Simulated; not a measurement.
# Sr4Cd2Ge4Ca2H2Br2, a composed functional: a self-consistent calculation at fixed positions

Program: an electronic-structure code (development build), plane waves with its own PAW datasets. The cell is a stack of two films. It was generated, and needn't be a real material.

## Input

Lengths are in Å, energies in eV and positions fractional. Keys for the starting density, mixing and convergence are left out.

```yaml
crystal:
  lattice:
    - [4.037931, 0.009618, 0.009597]
    - [-0.017967, -7.492706, -0.018693]
    - [0.029996, 0.031277, 12.558869]
  atoms:
    - { symbol: Sr, position: [0.980345, 0.937102, 0.602991] }
    - { symbol: Sr, position: [0.033604, 0.446229, 0.065308] }
    - { symbol: Sr, position: [0.022888, 0.308083, 0.371632] }
    - { symbol: Sr, position: [0.014083, 0.792347, 0.283536] }
    - { symbol: Cd, position: [0.527763, 0.150859, 0.210618] }
    - { symbol: Cd, position: [0.468369, 0.645627, 0.452461] }
    - { symbol: Ge, position: [0.518894, 0.508703, 0.258293] }
    - { symbol: Ge, position: [0.491475, 0.015383, 0.423098] }
    - { symbol: Ge, position: [0.991732, 0.551171, 0.561903] }
    - { symbol: Ge, position: [0.016496, 0.030501, 0.097054] }
    - { symbol: Ca, position: [0.486367, 0.812936, 0.755965] }
    - { symbol: Ca, position: [0.957084, 0.545519, 0.88667] }
    - { symbol: H, position: [0.481652, 0.660487, 0.885485] }
    - { symbol: H, position: [0.959625, 0.665412, 0.754424] }
    - { symbol: Br, position: [0.449776, 0.338362, 0.759872] }
    - { symbol: Br, position: [0.983477, 0.991047, 0.899544] }
kpoints:
  mp_grid: { grid: [5, 3, 2], shift: [0.0, 0.0, 0.5] }
magnetization:
  spin_polarized: false
scf:
  occupations: { method: fermi_dirac }
  lower_state_search: "off"
hamiltonian:
  pseudopotentials: { kind: paw }
  xc: { exchange: { slater: 0.15, pbe: 0.85 }, correlation: lda }
basis:
  ecutwfc: 420
```

## Result

- Free energy: -57374.4458 eV per cell, -3585.9029 eV per atom (its zero depends on the PAW datasets)
- Energy extrapolated to zero smearing: -57374.2887 eV per cell
- Valence electrons: 172
- k-points at the start of the run: 15
- Spin: not polarised

Electrons near each atom are the smooth valence density's integral over a sphere (radii in Å: Sr 1.40, Cd 1.40, Ge 1.40, Ca 1.40, H 0.66, Br 1.40). The spheres may overlap, only waves up to 11 Å⁻¹ are summed, and the values aren't ionic charges.

| Atom | Electrons |
|---|---|
| Sr 1 | 8.19 |
| Sr 2 | 8.25 |
| Sr 3 | 8.24 |
| Sr 4 | 8.20 |
| Cd 5 | 18.99 |
| Cd 6 | 19.06 |
| Ge 7 | 13.17 |
| Ge 8 | 12.99 |
| Ge 9 | 12.94 |
| Ge 10 | 12.93 |
| Ca 11 | 8.61 |
| Ca 12 | 8.78 |
| H 13 | 0.72 |
| H 14 | 0.71 |
| Br 15 | 6.10 |
| Br 16 | 6.16 |

Long-wave Fourier components of the smooth valence density, as its integral over the cell times exp(-iG·r), in electrons:

| h k l | d, Å | Re | Im |
|---|---|---|---|
| 0 0 1 | 12.559 | -21.4 | -33.5 |
| 0 1 0 | 7.493 | -4.41 | 8.90 |
| 0 1 -1 | 6.449 | 30.3 | -13.6 |
| 0 1 1 | 6.420 | -8.80 | -27.6 |
| 0 0 2 | 6.279 | -5.02 | 6.48 |
| 0 1 -2 | 4.824 | 5.18 | 25.1 |
| 0 1 2 | 4.801 | -17.2 | 2.92 |
| 0 0 3 | 4.186 | -22.8 | -1.71 |
| 1 0 0 | 4.038 | -6.91 | -1.74 |
| 1 0 1 | 3.849 | 22.2 | 23.7 |
| 1 0 -1 | 3.839 | 22.0 | -17.5 |
| 0 2 0 | 3.746 | 32.9 | -24.9 |
| 0 1 -3 | 3.662 | -0.81 | 14.9 |
| 0 1 3 | 3.647 | 0.89 | -18.8 |

This state isn't known to be the ground state.
